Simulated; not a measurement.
# Y2BiO2, HSE06: a self-consistent calculation at fixed positions

Program: an electronic-structure code (development build), plane waves with its own PAW datasets. The cell is a known structure type with other elements put in, at an estimated volume. It was generated, and needn't be a real material.

## Input

Lengths are in Å, energies in eV and positions fractional. Keys for the starting density, mixing and convergence are left out.

```yaml
crystal:
  lattice:
    - [0.0, 3.984068, 0.0]
    - [3.984068, 0.0, 0.0]
    - [1.992034, 1.992034, -6.782989]
  atoms:
    - { symbol: "Y", position: [0.344, 0.344, 0.312] }
    - { symbol: "Y", position: [0.656, 0.656, 0.688] }
    - { symbol: Bi, position: [0.0, 0.0, 0.0] }
    - { symbol: O, position: [0.25, 0.75, 0.5] }
    - { symbol: O, position: [0.75, 0.25, 0.5] }
kpoints:
  mp_grid: { grid: [3, 3, 2], shift: [0, 0, 0] }
magnetization:
  spin_polarized: false
scf:
  occupations: { method: fermi_dirac }
hamiltonian:
  pseudopotentials: { kind: paw }
  xc: hse06
basis:
  ecutwfc: 420
```

## Result

The hybrid ran on the mesh above. Its free energy and density were then corrected to a 5×5×3 mesh, by adding the change that a PBE run showed between the two meshes.

- Free energy: -21245.0708 eV per cell, -4249.0142 eV per atom (its zero depends on the PAW datasets)
- Valence electrons: 49
- k-points at the start of the run: 8
- Spin: not polarised

Electrons near each atom are the smooth valence density's integral over a sphere (radii in Å: Y 1.40, Bi 1.40, O 0.95). The spheres may overlap, only waves up to 11 Å⁻¹ are summed, and the values aren't ionic charges.

| Atom | Electrons |
|---|---|
| Y 1 | 8.73 |
| Y 2 | 8.73 |
| Bi 3 | 12.89 |
| O 4 | 5.69 |
| O 5 | 5.69 |

Long-wave Fourier components of the smooth valence density, as its integral over the cell times exp(-iG·r), in electrons:

| h k l | d, Å | Re | Im |
|---|---|---|---|
| 0 0 1 | 6.783 | -5.53 | 0.00 |
| 0 1 0 | 3.823 | 2.65 | 0.00 |
| 0 1 1 | 3.823 | 2.65 | 0.00 |
| 1 0 0 | 3.823 | 2.65 | 0.00 |
| 1 0 1 | 3.823 | 2.65 | 0.00 |
| 0 0 2 | 3.392 | 10.5 | 0.00 |
| 0 1 2 | 2.989 | 18.0 | 0.00 |
| 0 1 -1 | 2.989 | 18.0 | 0.00 |
| 1 0 2 | 2.989 | 18.0 | 0.00 |
| 1 0 -1 | 2.989 | 18.0 | 0.00 |
| 1 1 1 | 2.817 | 8.22 | 0.00 |
| 1 -1 0 | 2.817 | 8.22 | 0.00 |
| 1 1 0 | 2.602 | 11.5 | 0.00 |
| 1 1 2 | 2.602 | 11.5 | 0.00 |

This state isn't known to be the ground state.
